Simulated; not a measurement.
# BaPt2, r2SCAN: a self-consistent calculation at fixed positions

Program: an electronic-structure code (development build), plane waves with its own PAW datasets. The cell is a known structure type with other elements put in, then strained and with its atoms displaced. It was generated, and needn't be a real material.

## Input

Lengths are in Å, energies in eV and positions fractional. Keys for the starting density, mixing and convergence are left out.

```yaml
crystal:
  lattice:
    - [4.64377, 0.002625, -0.016172]
    - [-2.319612, 4.101203, 0.038867]
    - [-0.013866, 0.030474, 4.026191]
  atoms:
    - { symbol: Ba, position: [0.102593, 0.052811, 0.086257] }
    - { symbol: Pt, position: [0.373184, 0.650204, 0.497586] }
    - { symbol: Pt, position: [0.603664, 0.343758, 0.625108] }
kpoints:
  mp_grid: { grid: [5, 5, 5], shift: [0.0, 0.0, 0.0] }
magnetization:
  spin_polarized: false
scf:
  occupations: { method: fermi_dirac }
  lower_state_search: "off"
hamiltonian:
  pseudopotentials: { kind: paw }
  xc: r2scan
basis:
  ecutwfc: 500
```

## Result

- Free energy: -31037.9381 eV per cell, -10345.9794 eV per atom (its zero depends on the PAW datasets)
- Energy extrapolated to zero smearing: -31037.9161 eV per cell
- Valence electrons: 46
- k-points at the start of the run: 63
- Spin: not polarised

Electrons near each atom are the smooth valence density's integral over a sphere (radii in Å: Ba 1.40, Pt 1.40). The spheres may overlap, only waves up to 11 Å⁻¹ are summed, and the values aren't ionic charges.

| Atom | Electrons |
|---|---|
| Ba 1 | 7.49 |
| Pt 2 | 17.21 |
| Pt 3 | 17.26 |

Long-wave Fourier components of the smooth valence density, as the integral over the cell of the density times exp(-iG·r), in electrons:

| h k l | d, Å | Re | Im |
|---|---|---|---|
| 0 1 0 | 4.102 | -10.6 | -2.05 |
| 1 0 0 | 4.043 | -16.1 | -4.69 |
| 1 -1 0 | 4.039 | 1.94 | -1.79 |
| 0 0 1 | 4.026 | -18.5 | 6.62 |
| 0 1 1 | 2.895 | 18.6 | -8.76 |
| 1 -1 -1 | 2.871 | -2.35 | -1.82 |
| 1 0 1 | 2.855 | 9.80 | -5.65 |
| 0 1 -1 | 2.852 | 6.98 | 2.37 |
| 1 0 -1 | 2.851 | 20.6 | 8.37 |
| 1 -1 1 | 2.832 | 11.6 | -5.61 |
| 1 1 0 | 2.358 | 16.9 | -0.03 |
| 1 -2 0 | 2.355 | 16.7 | 0.54 |
| 2 -1 0 | 2.322 | 13.1 | 0.10 |
| 0 2 0 | 2.051 | -3.72 | -0.82 |

This state isn't known to be the ground state.
